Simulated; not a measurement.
# O4Rh2, PBE with spin-orbit coupling: a self-consistent calculation at fixed positions

Program: an electronic-structure code (development build), plane waves with its own PAW datasets. The cell matches entry 1538934 of the Crystallography Open Database, at 0.979 times its volume per atom.

## Input

Lengths are in Å, energies in eV and positions fractional. Keys for the starting density, mixing and convergence are left out.

```yaml
crystal:
  lattice:
    - [4.456529, 0.0, 0.0]
    - [0.0, 4.456529, 0.0]
    - [0.0, 0.0, 3.067649]
  atoms:
    - { symbol: O, position: [0.307, 0.307, 0.0] }
    - { symbol: O, position: [0.193, 0.807, 0.5] }
    - { symbol: O, position: [0.693, 0.693, 0.0] }
    - { symbol: O, position: [0.807, 0.193, 0.5] }
    - { symbol: Rh, position: [0.0, 0.0, 0.0], spin: 1, spin_axis: [0.0, 0.0, 1.0] }
    - { symbol: Rh, position: [0.5, 0.5, 0.5], spin: 1, spin_axis: [0.0, 0.0, 1.0] }
kpoints:
  mp_grid: { grid: [4, 4, 6], shift: [0.0, 0.0, 0.5] }
magnetization:
  noncollinear: true
  spin_orbit: true
scf:
  occupations: { method: fermi_dirac }
hamiltonian:
  pseudopotentials: { kind: paw_fr }
  xc: pbe
basis:
  ecutwfc: 420
```

## Result

- Free energy: -15074.0603 eV per cell, -2512.3434 eV per atom (its zero depends on the PAW datasets)
- Energy extrapolated to zero smearing: -15074.0056 eV per cell
- Valence electrons: 58
- k-points at the start of the run: 18
- Spin: spinor wavefunctions, with every site's spin moment under 0.01 μB

Electrons near each atom are the smooth valence density's integral over a sphere (radii in Å: O 0.95, Rh 1.40). The spheres may overlap, only waves up to 11 Å⁻¹ are summed, and the values aren't ionic charges.

| Atom | Electrons |
|---|---|
| O 1 | 5.74 |
| O 2 | 5.74 |
| O 3 | 5.74 |
| O 4 | 5.74 |
| Rh 5 | 17.12 |
| Rh 6 | 17.12 |

Long-wave Fourier components of the smooth valence density, as its integral over the cell times exp(-iG·r), in electrons:

| h k l | d, Å | Re | Im |
|---|---|---|---|
| 1 1 0 | 3.151 | 24.0 | 0.00 |
| 1 -1 0 | 3.151 | 24.0 | 0.00 |
| 0 1 1 | 2.527 | 12.5 | 0.00 |
| 0 1 -1 | 2.527 | 12.5 | 0.00 |
| 1 0 1 | 2.527 | 12.5 | 0.00 |
| 1 0 -1 | 2.527 | 12.5 | 0.00 |
| 0 2 0 | 2.228 | 5.27 | 0.00 |
| 2 0 0 | 2.228 | 5.27 | 0.00 |
| 1 1 1 | 2.198 | -11.8 | 0.00 |
| 1 1 -1 | 2.198 | -11.8 | 0.00 |
| 1 -1 1 | 2.198 | 11.8 | 0.00 |
| 1 -1 -1 | 2.198 | 11.8 | 0.00 |
| 1 2 0 | 1.993 | 7.38 | 0.00 |
| 1 -2 0 | 1.993 | -7.38 | 0.00 |

This state isn't known to be the ground state.
